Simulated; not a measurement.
# Sc2Co4, r2SCAN0: a self-consistent calculation at fixed positions

Program: an electronic-structure code (development build), plane waves with its own PAW datasets. The cell matches entry 1524430 of the Crystallography Open Database, at 1.047 times its volume per atom.

## Input

Lengths are in Å, energies in eV and positions fractional. Keys for the starting density, mixing and convergence are left out.

```yaml
crystal:
  lattice:
    - [0.0, 3.497967, 3.497967]
    - [3.497967, 0.0, 3.497967]
    - [3.497967, 3.497967, 0.0]
  atoms:
    - { symbol: Sc, position: [0.0, 0.0, 0.0] }
    - { symbol: Sc, position: [0.25, 0.25, 0.25] }
    - { symbol: Co, position: [0.625, 0.625, 0.625] }
    - { symbol: Co, position: [0.125, 0.625, 0.625] }
    - { symbol: Co, position: [0.625, 0.625, 0.125] }
    - { symbol: Co, position: [0.625, 0.125, 0.625] }
kpoints:
  mp_grid: { grid: [3, 3, 3], shift: [0, 0, 0] }
magnetization:
  spin_polarized: false
scf:
  occupations: { method: fermi_dirac }
hamiltonian:
  pseudopotentials: { kind: paw }
  xc: r2scan0
basis:
  ecutwfc: 500
```

## Result

The hybrid ran on the mesh above. Its free energy and density were then corrected to a 5×5×5 mesh, by adding the change that an r2SCAN run showed between the two meshes.

- Free energy: -24790.5121 eV per cell, -4131.7520 eV per atom (its zero depends on the PAW datasets)
- Valence electrons: 90
- k-points at the start of the run: 4
- Spin: not polarised

Electrons near each atom are the smooth valence density's integral over a sphere (radii in Å: Sc 1.40, Co 1.39). The spheres may overlap, only waves up to 11 Å⁻¹ are summed, and the values aren't ionic charges.

| Atom | Electrons |
|---|---|
| Sc 1 | 9.36 |
| Sc 2 | 9.36 |
| Co 3 | 16.97 |
| Co 4 | 16.97 |
| Co 5 | 16.97 |
| Co 6 | 16.97 |

Long-wave Fourier components of the smooth valence density, as its integral over the cell times exp(-iG·r), in electrons:

| h k l | d, Å | Re | Im |
|---|---|---|---|
| 0 0 1 | 4.039 | -12.5 | 12.5 |
| 0 1 0 | 4.039 | -12.5 | 12.5 |
| 1 0 0 | 4.039 | -12.5 | 12.5 |
| 1 1 1 | 4.039 | -12.5 | -12.5 |
| 0 1 -1 | 2.473 | 10.3 | 0.00 |
| 1 0 -1 | 2.473 | 10.3 | 0.00 |
| 1 1 2 | 2.473 | 10.3 | 0.00 |
| 1 2 1 | 2.473 | 10.3 | 0.00 |
| 1 -1 0 | 2.473 | 10.3 | 0.00 |
| 2 1 1 | 2.473 | 10.3 | 0.00 |
| 0 1 2 | 2.109 | 18.5 | 18.5 |
| 0 2 1 | 2.109 | 18.5 | 18.5 |
| 1 0 2 | 2.109 | 18.5 | 18.5 |
| 1 1 -1 | 2.109 | 18.5 | -18.5 |

This state isn't known to be the ground state.
